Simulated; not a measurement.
# Au2Re4, r2SCAN: a self-consistent calculation at fixed positions

Program: an electronic-structure code (development build), plane waves with its own PAW datasets. The cell is a known structure type with other elements put in, at an estimated volume. It was generated, and needn't be a real material.

## Input

Lengths are in Å, energies in eV and positions fractional. Keys for the starting density, mixing and convergence are left out.

```yaml
crystal:
  lattice:
    - [0.0, 0.0, 4.718421]
    - [3.058548, -3.058548, 2.359211]
    - [3.058548, 3.058548, -2.359211]
  atoms:
    - { symbol: Au, position: [0.25, 0.0, 0.0] }
    - { symbol: Au, position: [0.75, 0.0, 0.0] }
    - { symbol: Re, position: [0.66, 0.5, 0.82] }
    - { symbol: Re, position: [0.16, 0.18, 0.5] }
    - { symbol: Re, position: [0.34, 0.5, 0.18] }
    - { symbol: Re, position: [0.84, 0.82, 0.5] }
kpoints:
  mp_grid: { grid: [5, 4, 4], shift: [0.5, 0.5, 0.5] }
magnetization:
  spin_polarized: false
scf:
  occupations: { method: gaussian, width: 0.0147 }
  lower_state_search: "off"
hamiltonian:
  pseudopotentials: { kind: paw }
  xc: r2scan
basis:
  ecutwfc: 500
```

## Result

- Free energy: -69841.6659 eV per cell, -11640.2776 eV per atom (its zero depends on the PAW datasets)
- Energy extrapolated to zero smearing: -69841.6653 eV per cell
- Valence electrons: 98
- k-points at the start of the run: 26
- Spin: not polarised

Electrons near each atom are the smooth valence density's integral over a sphere (radii in Å: Au 1.40, Re 1.40). The spheres may overlap, only waves up to 11 Å⁻¹ are summed, and the values aren't ionic charges.

| Atom | Electrons |
|---|---|
| Au 1 | 19.08 |
| Au 2 | 19.08 |
| Re 3 | 13.79 |
| Re 4 | 13.79 |
| Re 5 | 13.79 |
| Re 6 | 13.79 |

Long-wave Fourier components of the smooth valence density, as its integral over the cell times exp(-iG·r), in electrons:

| h k l | d, Å | Re | Im |
|---|---|---|---|
| 0 0 1 | 4.325 | 16.8 | 0.00 |
| 0 1 0 | 4.325 | 16.8 | 0.00 |
| 0 1 1 | 3.058 | 9.41 | 0.00 |
| 0 1 -1 | 3.058 | 9.41 | 0.00 |
| 1 1 1 | 2.367 | 18.4 | 0.00 |
| 1 2 0 | 2.367 | -18.4 | 0.00 |
| 1 -1 0 | 2.367 | 18.4 | 0.00 |
| 1 -1 -1 | 2.367 | -18.4 | 0.00 |
| 1 0 1 | 2.367 | -18.4 | 0.00 |
| 1 0 -2 | 2.367 | 18.4 | 0.00 |
| 1 1 -2 | 2.367 | -18.4 | 0.00 |
| 1 2 -1 | 2.367 | 18.4 | 0.00 |
| 2 1 -1 | 2.359 | 5.99 | 0.00 |
| 0 0 2 | 2.163 | 19.9 | 0.00 |

This state isn't known to be the ground state.
